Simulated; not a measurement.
# BiF8Cr2Ag, r2SCAN: a self-consistent calculation at fixed positions

Program: an electronic-structure code (development build), plane waves with its own PAW datasets. The cell is a known structure type with other elements put in, then strained and with its atoms displaced. It was generated, and needn't be a real material.

## Input

Lengths are in Å, energies in eV and positions fractional. Keys for the starting density, mixing and convergence are left out.

```yaml
crystal:
  lattice:
    - [0.012797, 5.42816, 0.004552]
    - [5.449325, 0.012797, -0.018811]
    - [2.752996, 2.71517, -6.350217]
  atoms:
    - { symbol: Bi, position: [0.503014, 0.509024, 0.011068] }
    - { symbol: F, position: [0.221963, 0.299372, 0.870935] }
    - { symbol: F, position: [0.682293, 0.048608, 0.119762] }
    - { symbol: F, position: [0.923094, 0.834037, 0.84543] }
    - { symbol: F, position: [0.18978, 0.80404, 0.144449] }
    - { symbol: Cr, position: [0.029298, 0.96994, 0.996989] }
    - { symbol: F, position: [0.773812, 0.370997, 0.669115] }
    - { symbol: F, position: [0.551858, 0.432886, 0.349543] }
    - { symbol: F, position: [0.563755, 0.936984, 0.668903] }
    - { symbol: F, position: [0.085326, 0.22994, 0.337501] }
    - { symbol: Ag, position: [0.280285, 0.756759, 0.496327] }
    - { symbol: Cr, position: [0.696461, 0.231414, 0.542112] }
kpoints:
  mp_grid: { grid: [4, 4, 3], shift: [0.5, 0.5, 0.0] }
magnetization:
  spin_polarized: false
scf:
  occupations: { method: fermi_dirac }
  lower_state_search: "off"
hamiltonian:
  pseudopotentials: { kind: paw }
  xc: r2scan
basis:
  ecutwfc: 500
```

## Result

- Free energy: -33252.8743 eV per cell, -2771.0729 eV per atom (its zero depends on the PAW datasets)
- Energy extrapolated to zero smearing: -33252.7016 eV per cell
- Valence electrons: 118
- k-points at the start of the run: 24
- Spin: not polarised

Electrons near each atom are the smooth valence density's integral over a sphere (radii in Å: Bi 1.40, F 0.96, Cr 1.40, Ag 1.40). The spheres may overlap, only waves up to 11 Å⁻¹ are summed, and the values aren't ionic charges.

| Atom | Electrons |
|---|---|
| Bi 1 | 12.45 |
| F 2 | 6.75 |
| F 3 | 6.71 |
| F 4 | 6.76 |
| F 5 | 6.83 |
| Cr 6 | 15.09 |
| F 7 | 6.90 |
| F 8 | 6.73 |
| F 9 | 6.96 |
| F 10 | 6.67 |
| Ag 11 | 17.73 |
| Cr 12 | 16.31 |

Long-wave Fourier components of the smooth valence density, as its integral over the cell times exp(-iG·r), in electrons:

| h k l | d, Å | Re | Im |
|---|---|---|---|
| 0 0 1 | 6.343 | -0.80 | 3.18 |
| 0 1 1 | 5.019 | 7.75 | 7.12 |
| 0 1 0 | 4.994 | 8.21 | -0.40 |
| 1 0 0 | 4.994 | -5.60 | -2.66 |
| 1 0 1 | 4.987 | 2.99 | -1.05 |
| 1 1 1 | 3.855 | -7.96 | 0.14 |
| 1 -1 0 | 3.837 | -4.30 | -1.86 |
| 0 1 2 | 3.352 | 6.72 | -2.04 |
| 1 0 -1 | 3.339 | 21.9 | -3.68 |
| 1 0 2 | 3.333 | 11.3 | 2.78 |
| 0 1 -1 | 3.330 | 6.39 | 3.05 |
| 1 1 2 | 3.300 | 40.5 | -6.92 |
| 1 -1 -1 | 3.292 | 39.5 | 0.16 |
| 1 1 0 | 3.289 | 41.2 | 3.79 |

This state isn't known to be the ground state.
